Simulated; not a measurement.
# BaErSe2F2, r2SCAN: a self-consistent calculation at fixed positions

Program: an electronic-structure code (development build), plane waves with its own PAW datasets. The cell is a crystal's, with a point defect. It was generated, and needn't be a real material.

## Input

Lengths are in Å, energies in eV and positions fractional. Keys for the starting density, mixing and convergence are left out.

```yaml
crystal:
  lattice:
    - [2.999416, 3.054978, 0.000414]
    - [3.003552, -3.059039, 0.003091]
    - [1.732392, 0.001917, -7.061757]
  atoms:
    - { symbol: Ba, position: [0.317926, 0.331592, 0.797751] }
    - { symbol: Er, position: [0.712986, 0.70521, 0.193469] }
    - { symbol: Se, position: [0.826348, 0.794852, 0.6262] }
    - { symbol: Se, position: [0.121878, 0.113904, 0.408318] }
    - { symbol: F, position: [0.267945, 0.706739, 0.00222] }
    - { symbol: F, position: [0.731011, 0.313532, 0.004818] }
kpoints:
  mp_grid: { grid: [4, 4, 3], shift: [0.0, 0.5, 0.5] }
magnetization:
  spin_polarized: false
scf:
  occupations: { method: fermi_dirac }
  lower_state_search: standard
hamiltonian:
  pseudopotentials: { kind: paw }
  xc: r2scan
basis:
  ecutwfc: 500
```

## Result

- Free energy: -30646.3537 eV per cell, -5107.7256 eV per atom (its zero depends on the PAW datasets)
- Energy extrapolated to zero smearing: -30646.1584 eV per cell
- Valence electrons: 78
- k-points at the start of the run: 24
- Spin: not polarised

Electrons near each atom are the smooth valence density's integral over a sphere (radii in Å: Ba 1.40, Er 1.40, Se 1.40, F 0.96). The spheres may overlap, only waves up to 11 Å⁻¹ are summed, and the values aren't ionic charges.

| Atom | Electrons |
|---|---|
| Ba 1 | 7.45 |
| Er 2 | 19.89 |
| Se 3 | 15.41 |
| Se 4 | 15.31 |
| F 5 | 6.75 |
| F 6 | 6.75 |

Long-wave Fourier components of the smooth valence density, as its integral over the cell times exp(-iG·r), in electrons:

| h k l | d, Å | Re | Im |
|---|---|---|---|
| 0 0 1 | 7.063 | -0.08 | -8.91 |
| 0 1 0 | 4.223 | 1.76 | 16.0 |
| 1 0 0 | 4.216 | 7.63 | 14.3 |
| 0 1 1 | 3.934 | -10.7 | 2.34 |
| 1 0 1 | 3.931 | -7.93 | 4.57 |
| 0 0 2 | 3.531 | 0.62 | -9.48 |
| 0 1 -1 | 3.378 | -20.9 | 3.30 |
| 1 0 -1 | 3.373 | -20.1 | 2.70 |
| 1 -1 0 | 3.057 | 30.0 | -3.81 |
| 0 1 2 | 2.971 | 31.5 | -4.65 |
| 1 0 2 | 2.971 | 33.0 | -7.82 |
| 1 1 1 | 2.954 | -10.0 | 5.03 |
| 1 1 0 | 2.916 | -10.9 | -8.47 |
| 1 -1 1 | 2.806 | -19.4 | -7.39 |

This state isn't known to be the ground state.
